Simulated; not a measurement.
# La2GeMgO6, r2SCAN: a self-consistent calculation at fixed positions

Program: an electronic-structure code (development build), plane waves with its own PAW datasets. The cell is disordered. It was generated, and needn't be a real material.

## Input

Lengths are in Å, energies in eV and positions fractional. Keys for the starting density, mixing and convergence are left out.

```yaml
crystal:
  lattice:
    - [5.529132, -0.635463, 0.731514]
    - [0.3194, 4.741391, 0.83015]
    - [-1.009945, 0.686709, 4.685076]
  atoms:
    - { symbol: La, position: [0.46225, 0.029565, 0.913742] }
    - { symbol: Ge, position: [0.963891, 0.997716, 0.992427] }
    - { symbol: Mg, position: [0.040355, 0.712518, 0.689077] }
    - { symbol: O, position: [0.730299, 0.458565, 0.707267] }
    - { symbol: O, position: [0.398707, 0.550495, 0.837391] }
    - { symbol: O, position: [0.546774, 0.735384, 0.572997] }
    - { symbol: O, position: [0.765848, 0.736837, 0.36678] }
    - { symbol: O, position: [0.795274, 0.257603, 0.142289] }
    - { symbol: O, position: [0.633344, 0.305964, 0.382537] }
    - { symbol: La, position: [0.199045, 0.429583, 0.291026] }
kpoints:
  mp_grid: { grid: [3, 4, 4], shift: [0.0, 0.5, 0.0] }
magnetization:
  spin_polarized: false
scf:
  occupations: { method: fermi_dirac }
  lower_state_search: "off"
hamiltonian:
  pseudopotentials: { kind: paw }
  xc: r2scan
basis:
  ecutwfc: 500
```

## Result

- Free energy: -22156.4994 eV per cell, -2215.6499 eV per atom (its zero depends on the PAW datasets)
- Energy extrapolated to zero smearing: -22156.4264 eV per cell
- Valence electrons: 82
- k-points at the start of the run: 24
- Spin: not polarised

Electrons near each atom are the smooth valence density's integral over a sphere (radii in Å: La 1.40, Ge 1.40, Mg 1.40, O 0.95). The spheres may overlap, only waves up to 11 Å⁻¹ are summed, and the values aren't ionic charges.

| Atom | Electrons |
|---|---|
| La 1 | 8.37 |
| Ge 2 | 13.45 |
| Mg 3 | 9.51 |
| O 4 | 5.55 |
| O 5 | 5.74 |
| O 6 | 5.58 |
| O 7 | 5.64 |
| O 8 | 5.65 |
| O 9 | 5.55 |
| La 10 | 8.35 |

Long-wave Fourier components of the smooth valence density, as its integral over the cell times exp(-iG·r), in electrons:

| h k l | d, Å | Re | Im |
|---|---|---|---|
| 1 0 0 | 5.588 | 3.42 | 9.92 |
| 0 1 0 | 4.614 | -2.64 | 4.59 |
| 0 0 1 | 4.611 | 5.43 | 5.46 |
| 0 1 1 | 3.874 | 3.83 | -9.53 |
| 1 0 -1 | 3.730 | 3.68 | -1.71 |
| 1 1 0 | 3.566 | 11.4 | 6.43 |
| 1 -1 0 | 3.550 | 4.48 | -2.12 |
| 1 0 1 | 3.405 | 12.4 | -5.46 |
| 1 -1 -1 | 3.300 | -4.68 | 6.90 |
| 1 1 1 | 3.079 | 12.6 | 5.41 |
| 0 1 -1 | 2.870 | 26.5 | -5.72 |
| 2 0 0 | 2.794 | 7.14 | -0.14 |
| 1 1 -1 | 2.618 | 11.2 | -1.02 |
| 2 0 -1 | 2.494 | 9.06 | 0.45 |

This state isn't known to be the ground state.
